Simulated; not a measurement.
# NCu3, a composed functional: a self-consistent calculation at fixed positions

Program: an electronic-structure code (development build), plane waves with its own PAW datasets. The cell is strained, with displaced atoms. It was generated, and needn't be a real material.

## Input

Lengths are in Å, energies in eV and positions fractional. Keys for the starting density, mixing and convergence are left out.

```yaml
crystal:
  lattice:
    - [3.828337, 0.08365, 0.005913]
    - [0.08365, 3.88005, 0.001303]
    - [0.005913, 0.001303, 3.683905]
  atoms:
    - { symbol: "N", position: [0.025845, 0.960446, 0.029648] }
    - { symbol: Cu, position: [0.467202, 0.968467, 0.95239], spin: 1.0 }
    - { symbol: Cu, position: [0.967812, 0.458608, 0.078869], spin: 1.0 }
    - { symbol: Cu, position: [0.051217, 0.017335, 0.442855], spin: 1.0 }
kpoints:
  mp_grid: { grid: [3, 3, 3], shift: [0, 0, 0] }
magnetization:
  spin_polarized: true
scf:
  occupations: { method: fermi_dirac, width: 0.1286 }
hamiltonian:
  pseudopotentials: { kind: paw }
  xc:
    exchange: pbe
    correlation: pbe
    exx: { coeff: 0.345, omega: 0.105 }
basis:
  ecutwfc: 420
```

## Result

The hybrid ran on the mesh above. Its free energy and density were then corrected to a 5×5×5 mesh, by adding the change that a PBE run showed between the two meshes.

- Free energy: -20252.2670 eV per cell, -5063.0667 eV per atom (its zero depends on the PAW datasets)
- Valence electrons: 62
- k-points at the start of the run: 14
- Spin: collinear, with every site's spin moment under 0.01 μB

Electrons near each atom are the smooth valence density's integral over a sphere (radii in Å: N 1.02, Cu 1.40). The spheres may overlap, only waves up to 11 Å⁻¹ are summed, and the values aren't ionic charges.

| Atom | Electrons |
|---|---|
| N 1 | 5.53 |
| Cu 2 | 19.19 |
| Cu 3 | 19.00 |
| Cu 4 | 19.94 |

Long-wave Fourier components of the smooth valence density, as its integral over the cell times exp(-iG·r), in electrons:

| h k l | d, Å | Re | Im |
|---|---|---|---|
| 0 1 0 | 3.877 | 20.0 | -1.75 |
| 1 0 0 | 3.826 | 19.1 | -5.79 |
| 0 0 1 | 3.684 | 18.0 | -9.20 |
| 1 1 0 | 2.784 | -9.63 | -17.5 |
| 0 1 1 | 2.671 | -11.6 | 6.58 |
| 0 1 -1 | 2.670 | -5.79 | -3.33 |
| 1 -1 0 | 2.666 | -11.3 | -3.46 |
| 1 0 1 | 2.658 | -9.71 | -12.3 |
| 1 0 -1 | 2.650 | -10.8 | 18.9 |
| 1 1 1 | 2.224 | -31.7 | -6.97 |
| 1 1 -1 | 2.218 | -25.7 | -2.01 |
| 1 -1 1 | 2.162 | -32.0 | -0.39 |
| 1 -1 -1 | 2.158 | -30.5 | 4.36 |
| 0 2 0 | 1.939 | 32.6 | 8.43 |

This state isn't known to be the ground state.
